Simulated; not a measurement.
# RbSi4P3, PBE: a self-consistent calculation at fixed positions

Program: an electronic-structure code (development build), plane waves with its own PAW datasets. The cell is disordered. It was generated, and needn't be a real material.

## Input

Lengths are in Å, energies in eV and positions fractional. Keys for the starting density, mixing and convergence are left out.

```yaml
crystal:
  lattice:
    - [5.061798, 0.363376, -0.314883]
    - [-1.28563, 5.235005, 0.647069]
    - [-0.872401, 0.050731, 6.627401]
  atoms:
    - { symbol: Rb, position: [0.898299, 0.861704, 0.975766] }
    - { symbol: Si, position: [0.461301, 0.890605, 0.285857] }
    - { symbol: Si, position: [0.272141, 0.428697, 0.958453] }
    - { symbol: Si, position: [0.8912, 0.758858, 0.464781] }
    - { symbol: Si, position: [0.338288, 0.848998, 0.673205] }
    - { symbol: P, position: [0.764774, 0.312759, 0.240283] }
    - { symbol: P, position: [0.940406, 0.323007, 0.619241] }
    - { symbol: P, position: [0.236755, 0.216889, 0.394991] }
kpoints:
  mp_grid: { grid: [4, 4, 3], shift: [0.0, 0.0, 0.0] }
magnetization:
  spin_polarized: false
scf:
  occupations: { method: fermi_dirac }
  lower_state_search: "off"
hamiltonian:
  pseudopotentials: { kind: paw }
  xc: pbe
basis:
  ecutwfc: 420
```

## Result

- Free energy: -8072.5019 eV per cell, -1009.0627 eV per atom (its zero depends on the PAW datasets)
- Energy extrapolated to zero smearing: -8072.4140 eV per cell
- Valence electrons: 40
- k-points at the start of the run: 26
- Spin: not polarised

Electrons near each atom are the smooth valence density's integral over a sphere (radii in Å: Rb 1.40, Si 1.40, P 1.39). The spheres may overlap, only waves up to 11 Å⁻¹ are summed, and the values aren't ionic charges.

| Atom | Electrons |
|---|---|
| Rb 1 | 7.56 |
| Si 2 | 3.13 |
| Si 3 | 2.83 |
| Si 4 | 3.20 |
| Si 5 | 3.07 |
| P 6 | 4.27 |
| P 7 | 4.34 |
| P 8 | 4.34 |

Long-wave Fourier components of the smooth valence density, as its integral over the cell times exp(-iG·r), in electrons:

| h k l | d, Å | Re | Im |
|---|---|---|---|
| 0 0 1 | 6.508 | -0.69 | -2.75 |
| 0 1 0 | 5.303 | 3.46 | 0.43 |
| 1 0 0 | 4.936 | 6.80 | 1.55 |
| 0 1 1 | 4.394 | -1.62 | 4.03 |
| 1 0 -1 | 4.296 | -0.20 | 0.10 |
| 1 -1 0 | 3.915 | 2.16 | 0.23 |
| 0 1 -1 | 3.876 | 3.97 | 4.78 |
| 1 -1 -1 | 3.753 | 6.95 | -0.10 |
| 1 0 1 | 3.648 | 2.93 | 4.98 |
| 1 1 0 | 3.371 | -1.48 | 1.00 |
| 0 0 2 | 3.254 | 3.36 | 1.62 |
| 1 -1 1 | 3.062 | 2.90 | 0.16 |
| 1 1 -1 | 3.036 | 2.68 | 5.99 |
| 1 0 -2 | 2.955 | 3.52 | 0.92 |

This state isn't known to be the ground state.
